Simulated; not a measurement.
# HgSi4O9, PBE: a self-consistent calculation at fixed positions

Program: an electronic-structure code (development build), plane waves with its own PAW datasets. The cell is a known structure type with other elements put in, then strained and with its atoms displaced. It was generated, and needn't be a real material.

## Input

Lengths are in Å, energies in eV and positions fractional. Keys for the starting density, mixing and convergence are left out.

```yaml
crystal:
  lattice:
    - [3.547906, 5.610572, 0.091669]
    - [3.654689, -5.678931, -0.091331]
    - [5.282175, -0.117309, -4.129185]
  atoms:
    - { symbol: Hg, position: [0.995833, 0.984592, 0.016987] }
    - { symbol: Si, position: [0.321428, 0.700585, 0.99603] }
    - { symbol: O, position: [0.876882, 0.7115, 0.518166] }
    - { symbol: O, position: [0.27699, 0.135346, 0.469129] }
    - { symbol: Si, position: [0.614451, 0.201961, 0.30745] }
    - { symbol: Si, position: [0.798703, 0.379241, 0.689903] }
    - { symbol: O, position: [0.78548, 0.262878, 0.982311] }
    - { symbol: Si, position: [0.989726, 0.025666, 0.491982] }
    - { symbol: O, position: [0.153359, 0.311874, 0.141273] }
    - { symbol: O, position: [0.716775, 0.848748, 0.823367] }
    - { symbol: O, position: [0.471655, 0.099116, 0.839019] }
    - { symbol: O, position: [0.915195, 0.550794, 0.167622] }
    - { symbol: O, position: [0.485096, 0.85447, 0.634761] }
    - { symbol: O, position: [0.151655, 0.525827, 0.351784] }
kpoints:
  mp_grid: { grid: [4, 5, 4], shift: [0.5, 0.5, 0.5] }
magnetization:
  spin_polarized: false
scf:
  occupations: { method: fermi_dirac }
  lower_state_search: "off"
hamiltonian:
  pseudopotentials: { kind: paw }
  xc: pbe
basis:
  ecutwfc: 420
```

## Result

- Free energy: -21470.3699 eV per cell, -1533.5979 eV per atom (its zero depends on the PAW datasets)
- Energy extrapolated to zero smearing: -21470.3697 eV per cell
- Valence electrons: 90
- k-points at the start of the run: 40
- Spin: not polarised

Electrons near each atom are the smooth valence density's integral over a sphere (radii in Å: Hg 1.40, Si 1.40, O 0.95). The spheres may overlap, only waves up to 11 Å⁻¹ are summed, and the values aren't ionic charges.

| Atom | Electrons |
|---|---|
| Hg 1 | 18.21 |
| Si 2 | 6.21 |
| O 3 | 5.82 |
| O 4 | 5.86 |
| Si 5 | 5.14 |
| Si 6 | 6.26 |
| O 7 | 5.82 |
| Si 8 | 7.32 |
| O 9 | 5.87 |
| O 10 | 5.96 |
| O 11 | 5.90 |
| O 12 | 5.77 |
| O 13 | 5.84 |
| O 14 | 5.89 |

Long-wave Fourier components of the smooth valence density, as its integral over the cell times exp(-iG·r), in electrons:

| h k l | d, Å | Re | Im |
|---|---|---|---|
| 0 1 1 | 5.728 | 4.45 | 8.39 |
| 1 -1 0 | 5.642 | 5.68 | -1.11 |
| 1 0 1 | 5.577 | 3.46 | -10.9 |
| 1 0 0 | 4.148 | 18.5 | 3.06 |
| 0 0 1 | 4.128 | 13.1 | -1.23 |
| 0 1 0 | 4.109 | 15.6 | -0.95 |
| 1 -1 -1 | 3.384 | 6.61 | 5.93 |
| 1 1 1 | 3.336 | 21.6 | 0.36 |
| 1 -2 -1 | 3.303 | 6.03 | -7.34 |
| 1 -1 1 | 3.281 | 5.40 | 3.19 |
| 1 1 2 | 3.264 | 7.24 | -2.61 |
| 2 -1 1 | 3.216 | 7.30 | -4.00 |
| 0 1 2 | 2.898 | 17.2 | 0.71 |
| 2 -1 0 | 2.889 | 19.7 | -5.15 |

This state isn't known to be the ground state.
